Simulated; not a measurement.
# Ni, PBE: a self-consistent calculation at fixed positions

Program: an electronic-structure code (development build), plane waves with its own PAW datasets. The system is an isolated atom, molecule or cluster in a periodic box.

## Input

Lengths are in Å, energies in eV and positions fractional. Keys for the starting density, mixing and convergence are left out.

```yaml
crystal:
  lattice:
    - [9.243051, 0.0, 0.0]
    - [0.0, 9.047817, 0.0]
    - [0.0, 0.0, 8.332113]
  atoms:
    - { symbol: Ni, position: [0.390033, 0.39018, 0.658555] }
kpoints:
  mp_grid: { grid: [1, 1, 1], shift: [0.0, 0.0, 0.0] }
magnetization:
  spin_polarized: false
scf:
  occupations: { method: methfessel_paxton, width: 0.0151 }
  lower_state_search: "off"
hamiltonian:
  pseudopotentials: { kind: paw }
  xc: pbe
basis:
  ecutwfc: 420
```

## Result

- Free energy: -5834.2414 eV per cell, -5834.2414 eV per atom (its zero depends on the PAW datasets)
- Energy extrapolated to zero smearing: -5834.2390 eV per cell
- Valence electrons: 18
- k-points at the start of the run: 1
- Spin: not polarised

Electrons near each atom are the smooth valence density's integral over a sphere (radii in Å: Ni 1.38). The spheres may overlap, only waves up to 11 Å⁻¹ are summed, and the values aren't ionic charges.

| Atom | Electrons |
|---|---|
| Ni 1 | 16.83 |

Long-wave Fourier components of the smooth valence density, as its integral over the cell times exp(-iG·r), in electrons:

| h k l | d, Å | Re | Im |
|---|---|---|---|
| 1 0 0 | 9.243 | -13.4 | -11.1 |
| 0 1 0 | 9.048 | -13.4 | -11.0 |
| 0 0 1 | 8.332 | -9.34 | 14.4 |
| 1 1 0 | 6.466 | 3.16 | 16.4 |
| 1 -1 0 | 6.466 | 16.7 | 0.02 |
| 1 0 1 | 6.189 | 15.9 | -4.99 |
| 1 0 -1 | 6.189 | -1.93 | 16.5 |
| 0 1 1 | 6.129 | 15.8 | -5.00 |
| 0 1 -1 | 6.129 | -1.91 | 16.5 |
| 1 1 1 | 5.108 | -14.9 | -6.04 |
| 1 1 -1 | 5.108 | 11.6 | -11.1 |
| 1 -1 1 | 5.108 | -8.75 | 13.5 |
| 1 -1 -1 | 5.108 | -8.73 | -13.5 |
| 2 0 0 | 4.622 | 2.96 | 15.5 |

This state isn't known to be the ground state.
